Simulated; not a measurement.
# MgSn, r2SCAN: a self-consistent calculation at fixed positions

Program: an electronic-structure code (development build), plane waves with its own PAW datasets. The system is an isolated atom, molecule or cluster in a periodic box.

## Input

Lengths are in Å, energies in eV and positions fractional. Keys for the starting density, mixing and convergence are left out.

```yaml
crystal:
  lattice:
    - [12.228627, 0.0, 0.0]
    - [0.0, 11.496878, 0.0]
    - [0.0, 0.0, 9.205092]
  atoms:
    - { symbol: Mg, position: [0.036155, 0.995738, 0.032752] }
    - { symbol: Sn, position: [0.977038, 0.797621, 0.997816] }
kpoints:
  mp_grid: { grid: [1, 1, 1], shift: [0.0, 0.0, 0.0] }
magnetization:
  spin_polarized: false
scf:
  occupations: { method: fermi_dirac }
  lower_state_search: "off"
hamiltonian:
  pseudopotentials: { kind: paw }
  xc: r2scan
basis:
  ecutwfc: 500
```

## Result

- Free energy: -7960.1951 eV per cell, -3980.0976 eV per atom (its zero depends on the PAW datasets)
- Energy extrapolated to zero smearing: -7960.0563 eV per cell
- Valence electrons: 24
- k-points at the start of the run: 1
- Spin: not polarised

Electrons near each atom are the smooth valence density's integral over a sphere (radii in Å: Mg 1.40, Sn 1.40). The spheres may overlap, only waves up to 11 Å⁻¹ are summed, and the values aren't ionic charges.

| Atom | Electrons |
|---|---|
| Mg 1 | 8.88 |
| Sn 2 | 12.13 |

Long-wave Fourier components of the smooth valence density, as its integral over the cell times exp(-iG·r), in electrons:

| h k l | d, Å | Re | Im |
|---|---|---|---|
| 1 0 0 | 12.229 | 22.7 | -0.17 |
| 0 1 0 | 11.497 | 13.5 | 13.3 |
| 0 0 1 | 9.205 | 22.2 | -1.70 |
| 1 1 0 | 8.376 | 11.1 | 11.1 |
| 1 -1 0 | 8.376 | 14.4 | -14.1 |
| 1 0 1 | 7.354 | 20.7 | -1.78 |
| 1 0 -1 | 7.354 | 21.5 | 1.45 |
| 0 1 1 | 7.186 | 12.5 | 10.5 |
| 0 1 -1 | 7.186 | 12.6 | 14.1 |
| 1 1 1 | 6.195 | 9.89 | 8.59 |
| 1 1 -1 | 6.195 | 10.8 | 12.0 |
| 1 -1 1 | 6.195 | 13.2 | -14.7 |
| 1 -1 -1 | 6.195 | 13.8 | -11.5 |
| 2 0 0 | 6.114 | 19.4 | -0.40 |

This state isn't known to be the ground state.
